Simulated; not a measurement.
# CuCoP2O7, r2SCAN: a self-consistent calculation at fixed positions

Program: an electronic-structure code (development build), plane waves with its own PAW datasets. The cell is a slab in vacuum. It was generated, and needn't be a real material.

## Input

Lengths are in Å, energies in eV and positions fractional. Keys for the starting density, mixing and convergence are left out.

```yaml
crystal:
  lattice:
    - [6.604098, 0.0, 0.0]
    - [1.3248, 4.420634, 0.0]
    - [0.0, 0.0, 13.075571]
  atoms:
    - { symbol: Cu, position: [0.17878, 0.709971, 0.050281], spin: 1.0 }
    - { symbol: Co, position: [0.142464, 0.767641, 0.282824], spin: -3.0 }
    - { symbol: P, position: [0.823261, 0.352224, 0.169054], spin: 0.0 }
    - { symbol: P, position: [0.428822, 0.139042, 0.152154], spin: 0.0 }
    - { symbol: O, position: [0.993715, 0.024383, 0.169185], spin: 0.0 }
    - { symbol: O, position: [0.824202, 0.487057, 0.06094], spin: 0.0 }
    - { symbol: O, position: [0.854849, 0.523238, 0.260417], spin: 0.0 }
    - { symbol: O, position: [0.659551, 0.20144, 0.094096], spin: 0.0 }
    - { symbol: O, position: [0.244136, 0.509811, 0.171379], spin: 0.0 }
    - { symbol: O, position: [0.444782, 0.944783, 0.066236], spin: 0.0 }
    - { symbol: O, position: [0.40109, 0.966877, 0.256532], spin: 0.0 }
kpoints:
  mp_grid: { grid: [3, 4, 1], shift: [0.5, 0.5, 0.0] }
magnetization:
  spin_polarized: true
scf:
  occupations: { method: gaussian, width: 0.2949 }
hamiltonian:
  pseudopotentials: { kind: paw }
  xc: r2scan
basis:
  ecutwfc: 500
```

## Result

- Free energy: -17252.9616 eV per cell, -1568.4511 eV per atom (its zero depends on the PAW datasets)
- Energy extrapolated to zero smearing: -17252.9288 eV per cell
- Valence electrons: 88
- k-points at the start of the run: 6
- Spin: collinear
- Total spin moment of the cell: about -4.0 μB

Electrons near each atom are the smooth valence density's integral over a sphere (radii in Å: Cu 1.40, Co 1.39, P 1.39, O 0.95). The spheres may overlap, only waves up to 11 Å⁻¹ are summed, and the values aren't ionic charges. The spin moments are the program's own, from other spheres that don't overlap.

| Atom | Electrons | Spin moment, μB |
|---|---|---|
| Cu 1 | 18.35 | -0.32 |
| Co 2 | 16.18 | -2.39 |
| P 3 | 8.84 | 0.00 |
| P 4 | 8.00 | 0.00 |
| O 5 | 5.86 | -0.08 |
| O 6 | 5.75 | -0.32 |
| O 7 | 5.88 | -0.01 |
| O 8 | 5.71 | -0.14 |
| O 9 | 5.78 | -0.12 |
| O 10 | 5.96 | -0.05 |
| O 11 | 5.76 | -0.06 |

Long-wave Fourier components of the smooth valence density, as its integral over the cell times exp(-iG·r), in electrons:

| h k l | d, Å | Re | Im |
|---|---|---|---|
| 0 0 1 | 13.076 | 40.3 | -60.1 |
| 0 0 2 | 6.538 | -10.7 | -32.9 |
| 1 0 0 | 6.326 | 14.3 | -22.3 |
| 1 0 1 | 5.695 | -12.8 | -19.2 |
| 1 0 -1 | 5.695 | 16.8 | 3.87 |
| 1 0 2 | 4.546 | -9.05 | 3.66 |
| 1 0 -2 | 4.546 | -4.96 | 2.61 |
| 0 1 0 | 4.421 | -1.12 | 23.6 |
| 0 0 3 | 4.359 | 6.45 | -6.06 |
| 1 1 0 | 4.240 | 18.1 | 9.30 |
| 0 1 1 | 4.188 | 11.7 | 5.67 |
| 0 1 -1 | 4.188 | -17.3 | 7.96 |
| 1 1 1 | 4.033 | 13.6 | -5.06 |
| 1 1 -1 | 4.033 | 3.82 | 17.3 |

This state isn't known to be the ground state.
